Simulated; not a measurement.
# CoN2H6F2, PBE: a self-consistent calculation at fixed positions

Program: an electronic-structure code (development build), plane waves with its own PAW datasets. The system is an isolated atom, molecule or cluster in a periodic box.

## Input

Lengths are in Å, energies in eV and positions fractional. Keys for the starting density, mixing and convergence are left out.

```yaml
crystal:
  lattice:
    - [13.269782, 0.0, 0.0]
    - [0.0, 13.269782, 0.0]
    - [0.0, 0.0, 13.269782]
  atoms:
    - { symbol: Co, position: [0.5, 0.5, 0.5] }
    - { symbol: "N", position: [0.644207047, 0.5, 0.5] }
    - { symbol: H, position: [0.67187894, 0.5, 0.571712657] }
    - { symbol: H, position: [0.67187894, 0.437895018, 0.464143672] }
    - { symbol: H, position: [0.67187894, 0.562104982, 0.464143672] }
    - { symbol: "N", position: [0.5, 0.644207047, 0.5] }
    - { symbol: H, position: [0.5, 0.67187894, 0.571712657] }
    - { symbol: H, position: [0.562104982, 0.67187894, 0.464143672] }
    - { symbol: H, position: [0.437895018, 0.67187894, 0.464143672] }
    - { symbol: F, position: [0.360725868, 0.5, 0.5] }
    - { symbol: F, position: [0.5, 0.360725868, 0.5] }
kpoints:
  mp_grid: { grid: [1, 1, 1], shift: [0.0, 0.0, 0.0] }
magnetization:
  spin_polarized: false
scf:
  occupations: { method: gaussian, width: 0.1479 }
  lower_state_search: "off"
hamiltonian:
  pseudopotentials: { kind: paw }
  xc: pbe
total_charge: -1
basis:
  ecutwfc: 420
```

## Result

- Free energy: -7608.6425 eV per cell, -691.6948 eV per atom (its zero depends on the PAW datasets)
- Energy extrapolated to zero smearing: -7608.5903 eV per cell
- Valence electrons: 48
- k-points at the start of the run: 1
- Spin: not polarised

Electrons near each atom are the smooth valence density's integral over a sphere (radii in Å: Co 1.39, N 1.02, H 0.66, F 0.96). The spheres may overlap, only waves up to 11 Å⁻¹ are summed, and the values aren't ionic charges.

| Atom | Electrons |
|---|---|
| Co 1 | 17.48 |
| N 2 | 5.52 |
| H 3 | 0.96 |
| H 4 | 0.95 |
| H 5 | 0.96 |
| N 6 | 5.52 |
| H 7 | 0.96 |
| H 8 | 0.96 |
| H 9 | 0.95 |
| F 10 | 6.67 |
| F 11 | 6.67 |

Long-wave Fourier components of the smooth valence density, as its integral over the cell times exp(-iG·r), in electrons:

| h k l | d, Å | Re | Im |
|---|---|---|---|
| 0 0 1 | 13.270 | -46.5 | -0.03 |
| 0 1 0 | 13.270 | -40.6 | 0.81 |
| 1 0 0 | 13.270 | -40.6 | 0.81 |
| 0 1 1 | 9.383 | 39.6 | -0.56 |
| 0 1 -1 | 9.383 | 39.6 | -0.54 |
| 1 0 1 | 9.383 | 39.6 | -0.56 |
| 1 0 -1 | 9.383 | 39.6 | -0.54 |
| 1 1 0 | 9.383 | 33.9 | -1.01 |
| 1 -1 0 | 9.383 | 34.1 | 0.00 |
| 1 1 1 | 7.661 | -33.1 | 0.71 |
| 1 1 -1 | 7.661 | -33.1 | 0.65 |
| 1 -1 1 | 7.661 | -33.2 | 0.00 |
| 1 -1 -1 | 7.661 | -33.2 | 0.00 |
| 0 0 2 | 6.635 | 43.0 | 0.14 |

This state isn't known to be the ground state.
